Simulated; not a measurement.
# Co2La2Ge2, a composed functional: a self-consistent calculation at fixed positions

Program: an electronic-structure code (development build), plane waves with its own PAW datasets. The cell is strained, with displaced atoms. It was generated, and needn't be a real material.

## Input

Lengths are in Å, energies in eV and positions fractional. Keys for the starting density, mixing and convergence are left out.

```yaml
crystal:
  lattice:
    - [4.140339, -0.014454, 0.047898]
    - [-0.014454, 4.220859, -0.014988]
    - [0.080264, -0.025115, 6.888243]
  atoms:
    - { symbol: Co, position: [0.017135, 0.977441, 0.006017] }
    - { symbol: Co, position: [0.492339, 0.53875, 0.008222] }
    - { symbol: La, position: [0.991708, 0.498437, 0.29757] }
    - { symbol: La, position: [0.5408, 0.068775, 0.670665] }
    - { symbol: Ge, position: [0.982506, 0.531017, 0.823866] }
    - { symbol: Ge, position: [0.453364, 0.018842, 0.179839] }
kpoints:
  mp_grid: { grid: [4, 4, 3], shift: [0.5, 0.0, 0.5] }
magnetization:
  spin_polarized: false
scf:
  occupations: { method: gaussian, width: 0.0147 }
  lower_state_search: "off"
hamiltonian:
  pseudopotentials: { kind: paw }
  xc: { exchange: r2scan, correlation: pbe }
basis:
  ecutwfc: 500
```

## Result

- Free energy: -31396.9954 eV per cell, -5232.8326 eV per atom (its zero depends on the PAW datasets)
- Energy extrapolated to zero smearing: -31396.9951 eV per cell
- Valence electrons: 84
- k-points at the start of the run: 24
- Spin: not polarised

Electrons near each atom are the smooth valence density's integral over a sphere (radii in Å: Co 1.39, La 1.40, Ge 1.40). The spheres may overlap, only waves up to 11 Å⁻¹ are summed, and the values aren't ionic charges.

| Atom | Electrons |
|---|---|
| Co 1 | 17.02 |
| Co 2 | 16.97 |
| La 3 | 8.36 |
| La 4 | 8.27 |
| Ge 5 | 13.36 |
| Ge 6 | 13.45 |

Long-wave Fourier components of the smooth valence density, as the integral over the cell of the density times exp(-iG·r), in electrons:

| h k l | d, Å | Re | Im |
|---|---|---|---|
| 0 0 1 | 6.887 | 36.5 | -2.26 |
| 0 1 0 | 4.221 | -0.21 | 3.71 |
| 1 0 0 | 4.139 | 0.58 | -2.42 |
| 0 1 -1 | 3.610 | 0.24 | 16.4 |
| 0 1 1 | 3.587 | -1.48 | -2.92 |
| 1 0 1 | 3.585 | -3.66 | 5.90 |
| 1 0 -1 | 3.512 | 5.98 | -13.2 |
| 0 0 2 | 3.443 | 6.70 | -3.51 |
| 1 -1 0 | 2.965 | -1.53 | -7.17 |
| 1 1 0 | 2.945 | -1.02 | -0.72 |
| 1 -1 1 | 2.745 | 17.9 | -2.96 |
| 1 1 1 | 2.720 | 13.9 | -3.32 |
| 1 -1 -1 | 2.703 | 18.6 | -1.04 |
| 1 1 -1 | 2.697 | 22.2 | -2.99 |

This state isn't known to be the ground state. Spin polarisation was switched off, and a magnetic state may lie much lower.
